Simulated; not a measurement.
# B6Co8Zn2, PBE: a self-consistent calculation at fixed positions

Program: an electronic-structure code (development build), plane waves with its own PAW datasets. The cell is disordered. It was generated, and needn't be a real material.

## Input

Lengths are in Å, energies in eV and positions fractional. Keys for the starting density, mixing and convergence are left out.

```yaml
crystal:
  lattice:
    - [5.713359, -0.474945, 0.970129]
    - [0.365139, 5.828471, -0.893618]
    - [-1.081498, 0.191752, 5.149776]
  atoms:
    - { symbol: B, position: [0.879371, 0.50405, 0.746728] }
    - { symbol: B, position: [0.046437, 0.559035, 0.336504] }
    - { symbol: Co, position: [0.14006, 0.302209, 0.575082] }
    - { symbol: Co, position: [0.81643, 0.256238, 0.266503] }
    - { symbol: B, position: [0.288056, 0.668959, 0.581739] }
    - { symbol: B, position: [0.966097, 0.783063, 0.6156] }
    - { symbol: Co, position: [0.776073, 0.810182, 0.962706] }
    - { symbol: Co, position: [0.646502, 0.786103, 0.390019] }
    - { symbol: Co, position: [0.40113, 0.02163, 0.658967] }
    - { symbol: Co, position: [0.462448, 0.038086, 0.116859] }
    - { symbol: Zn, position: [0.80079, 0.13363, 0.727011] }
    - { symbol: Co, position: [0.104641, 0.913858, 0.284268] }
    - { symbol: Co, position: [0.22976, 0.538133, 0.983203] }
    - { symbol: B, position: [0.611384, 0.420952, 0.976892] }
    - { symbol: B, position: [0.115352, 0.187278, 0.042356] }
    - { symbol: Zn, position: [0.450969, 0.417267, 0.335897] }
kpoints:
  mp_grid: { grid: [3, 3, 4], shift: [0.0, 0.0, 0.0] }
magnetization:
  spin_polarized: false
scf:
  occupations: { method: fermi_dirac }
  lower_state_search: "off"
hamiltonian:
  pseudopotentials: { kind: paw }
  xc: pbe
basis:
  ecutwfc: 420
```

## Result

- Free energy: -48573.9468 eV per cell, -3035.8717 eV per atom (its zero depends on the PAW datasets)
- Energy extrapolated to zero smearing: -48573.5977 eV per cell
- Valence electrons: 178
- k-points at the start of the run: 19
- Spin: not polarised

Electrons near each atom are the smooth valence density's integral over a sphere (radii in Å: B 1.15, Co 1.39, Zn 1.40). The spheres may overlap, only waves up to 11 Å⁻¹ are summed, and the values aren't ionic charges.

| Atom | Electrons |
|---|---|
| B 1 | 2.70 |
| B 2 | 2.85 |
| Co 3 | 17.09 |
| Co 4 | 16.88 |
| B 5 | 2.76 |
| B 6 | 2.84 |
| Co 7 | 16.78 |
| Co 8 | 16.67 |
| Co 9 | 16.68 |
| Co 10 | 16.74 |
| Zn 11 | 11.73 |
| Co 12 | 16.90 |
| Co 13 | 16.72 |
| B 14 | 2.51 |
| B 15 | 2.54 |
| Zn 16 | 11.88 |

Long-wave Fourier components of the smooth valence density, as its integral over the cell times exp(-iG·r), in electrons:

| h k l | d, Å | Re | Im |
|---|---|---|---|
| 0 1 0 | 5.854 | 23.7 | -6.04 |
| 1 0 0 | 5.802 | -5.21 | -1.65 |
| 0 0 1 | 5.219 | -4.44 | -21.0 |
| 1 -1 0 | 4.230 | -2.58 | 18.8 |
| 0 1 -1 | 4.167 | -8.12 | 14.3 |
| 1 1 0 | 4.020 | -21.2 | 7.15 |
| 1 0 -1 | 3.975 | -8.46 | 0.69 |
| 1 0 1 | 3.791 | 4.35 | 8.88 |
| 0 1 1 | 3.671 | 1.92 | 13.0 |
| 1 1 -1 | 3.388 | 3.37 | 47.3 |
| 1 -1 1 | 3.381 | -20.5 | -5.51 |
| 1 -1 -1 | 3.198 | 2.86 | 3.23 |
| 1 1 1 | 3.015 | -4.49 | 2.78 |
| 0 2 0 | 2.927 | 0.94 | 16.4 |

This state isn't known to be the ground state.
